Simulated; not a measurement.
# Ho2ScF6Na, r2SCAN +U: a self-consistent calculation at fixed positions

Program: an electronic-structure code (development build), plane waves with its own PAW datasets. The cell is a known structure type with other elements put in, at an estimated volume. It was generated, and needn't be a real material.

## Input

Lengths are in Å, energies in eV and positions fractional. Keys for the starting density, mixing and convergence are left out.

```yaml
crystal:
  lattice:
    - [0.0, 4.099511, 4.099511]
    - [4.099511, 0.0, 4.099511]
    - [4.099511, 4.099511, 0.0]
  atoms:
    - { symbol: Ho, position: [0.25, 0.25, 0.25] }
    - { symbol: Ho, position: [0.75, 0.75, 0.75] }
    - { symbol: Sc, position: [0.0, 0.0, 0.0] }
    - { symbol: F, position: [0.7658, 0.2342, 0.2342] }
    - { symbol: F, position: [0.2342, 0.7658, 0.2342] }
    - { symbol: F, position: [0.2342, 0.7658, 0.7658] }
    - { symbol: F, position: [0.7658, 0.2342, 0.7658] }
    - { symbol: F, position: [0.2342, 0.2342, 0.7658] }
    - { symbol: F, position: [0.7658, 0.7658, 0.2342] }
    - { symbol: Na, position: [0.5, 0.5, 0.5] }
kpoints:
  mp_grid: { grid: [4, 4, 4], shift: [0.0, 0.0, 0.0] }
magnetization:
  spin_polarized: false
scf:
  occupations: { method: fermi_dirac }
hamiltonian:
  pseudopotentials: { kind: paw }
  xc: r2scan
  hubbard:
    projectors: all-electron-ortho-atomic
    sites: [{ species: Sc, l: d, u_eff: 3.68 }]
basis:
  ecutwfc: 500
```

## Result

- Free energy: -31153.7534 eV per cell, -3115.3753 eV per atom (its zero depends on the PAW datasets)
- Energy extrapolated to zero smearing: -31153.2989 eV per cell
- Valence electrons: 104
- k-points at the start of the run: 36 (the crystal's symmetry wasn't imposed)
- Spin: not polarised

Electrons near each atom are the smooth valence density's integral over a sphere (radii in Å: Ho 1.40, Sc 1.40, F 0.96, Na 1.40). The spheres may overlap, only waves up to 11 Å⁻¹ are summed, and the values aren't ionic charges.

| Atom | Electrons |
|---|---|
| Ho 1 | 18.98 |
| Ho 2 | 18.98 |
| Sc 3 | 10.97 |
| F 4 | 6.79 |
| F 5 | 6.79 |
| F 6 | 6.79 |
| F 7 | 6.79 |
| F 8 | 6.79 |
| F 9 | 6.79 |
| Na 10 | 8.72 |

Eigenvalues of the Hubbard occupation matrices (for one spin):

- Sc 3 3d: 0.10 0.10 0.10 0.17 0.17

Long-wave Fourier components of the smooth valence density, as its integral over the cell times exp(-iG·r), in electrons:

| h k l | d, Å | Re | Im |
|---|---|---|---|
| 0 0 1 | 4.734 | 4.36 | 0.00 |
| 0 1 0 | 4.734 | 4.36 | 0.00 |
| 1 0 0 | 4.734 | 4.36 | 0.00 |
| 1 1 1 | 4.734 | 4.36 | 0.00 |
| 0 1 1 | 4.099 | -4.65 | 0.00 |
| 1 0 1 | 4.099 | -4.65 | 0.00 |
| 1 1 0 | 4.099 | -4.65 | 0.00 |
| 0 1 -1 | 2.899 | 29.1 | 0.00 |
| 1 0 -1 | 2.899 | 29.1 | 0.00 |
| 1 1 2 | 2.899 | 29.1 | 0.00 |
| 1 2 1 | 2.899 | 29.1 | 0.00 |
| 1 -1 0 | 2.899 | 29.1 | 0.00 |
| 2 1 1 | 2.899 | 29.1 | 0.00 |
| 0 1 2 | 2.472 | -1.79 | 0.00 |

This state isn't known to be the ground state.
